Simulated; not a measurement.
# Cr2O6B2W4Hf2, a composed functional: a self-consistent calculation at fixed positions

Program: an electronic-structure code (development build), plane waves with its own PAW datasets. The cell is a stack of two films. It was generated, and needn't be a real material.

## Input

Lengths are in Å, energies in eV and positions fractional. Keys for the starting density, mixing and convergence are left out.

```yaml
crystal:
  lattice:
    - [5.158882, 0.010942, -0.000455]
    - [-2.568904, 4.948574, -0.001765]
    - [-0.000812, -0.003694, 9.16072]
  atoms:
    - { symbol: Cr, position: [0.139826, 0.322811, 0.145878] }
    - { symbol: Cr, position: [0.832145, 0.712972, 0.343131] }
    - { symbol: O, position: [0.380328, 0.071875, 0.126565] }
    - { symbol: O, position: [0.31242, 0.958105, 0.362684] }
    - { symbol: O, position: [0.789076, 0.016987, 0.24106] }
    - { symbol: O, position: [0.911634, 0.559834, 0.166457] }
    - { symbol: O, position: [0.360467, 0.478012, 0.323862] }
    - { symbol: O, position: [0.496348, 0.624784, 0.044179] }
    - { symbol: B, position: [0.492013, 0.004656, 0.244641] }
    - { symbol: B, position: [0.797611, 0.636284, 0.037249] }
    - { symbol: W, position: [0.270751, 0.93042, 0.855683] }
    - { symbol: W, position: [0.118099, 0.601215, 0.604104] }
    - { symbol: W, position: [0.256114, 0.422156, 0.860722] }
    - { symbol: W, position: [0.771575, 0.423299, 0.864104] }
    - { symbol: Hf, position: [0.432217, 0.262365, 0.533395] }
    - { symbol: Hf, position: [0.762537, 0.911729, 0.665223] }
kpoints:
  mp_grid: { grid: [4, 4, 2], shift: [0.0, 0.5, 0.5] }
magnetization:
  spin_polarized: false
scf:
  occupations: { method: methfessel_paxton, width: 0.0463 }
  lower_state_search: "off"
hamiltonian:
  pseudopotentials: { kind: paw }
  xc: { exchange: { b88: 0.65, rpbe: 0.35 }, correlation: lyp }
basis:
  ecutwfc: 420
```

## Result

- Free energy: -83570.1241 eV per cell, -5223.1328 eV per atom (its zero depends on the PAW datasets)
- Energy extrapolated to zero smearing: -83570.1233 eV per cell
- Valence electrons: 178
- k-points at the start of the run: 16
- Spin: not polarised

Electrons near each atom are the smooth valence density's integral over a sphere (radii in Å: Cr 1.40, O 0.95, B 1.15, W 1.40, Hf 1.40). The spheres may overlap, only waves up to 11 Å⁻¹ are summed, and the values aren't ionic charges.

| Atom | Electrons |
|---|---|
| Cr 1 | 13.47 |
| Cr 2 | 13.34 |
| O 3 | 5.82 |
| O 4 | 5.87 |
| O 5 | 5.77 |
| O 6 | 5.77 |
| O 7 | 5.57 |
| O 8 | 5.76 |
| B 9 | 4.93 |
| B 10 | 3.93 |
| W 11 | 12.28 |
| W 12 | 12.23 |
| W 13 | 12.68 |
| W 14 | 12.83 |
| Hf 15 | 23.82 |
| Hf 16 | 23.79 |

Long-wave Fourier components of the smooth valence density, as its integral over the cell times exp(-iG·r), in electrons:

| h k l | d, Å | Re | Im |
|---|---|---|---|
| 0 0 1 | 9.161 | -12.1 | 13.1 |
| 0 1 0 | 4.954 | -7.22 | -3.46 |
| 1 0 0 | 4.584 | -7.54 | -6.65 |
| 0 0 2 | 4.580 | -9.30 | -12.2 |
| 1 -1 0 | 4.568 | 18.4 | -8.70 |
| 0 1 -1 | 4.359 | -10.3 | -7.51 |
| 0 1 1 | 4.356 | -15.8 | 3.73 |
| 1 0 -1 | 4.100 | 15.7 | -4.23 |
| 1 0 1 | 4.098 | 5.93 | -10.7 |
| 1 -1 1 | 4.088 | -16.7 | 6.26 |
| 1 -1 -1 | 4.088 | -7.14 | 17.1 |
| 0 1 -2 | 3.365 | -7.25 | -7.65 |
| 0 1 2 | 3.362 | -20.5 | -27.8 |
| 1 0 -2 | 3.241 | -27.7 | -13.7 |

This state isn't known to be the ground state.
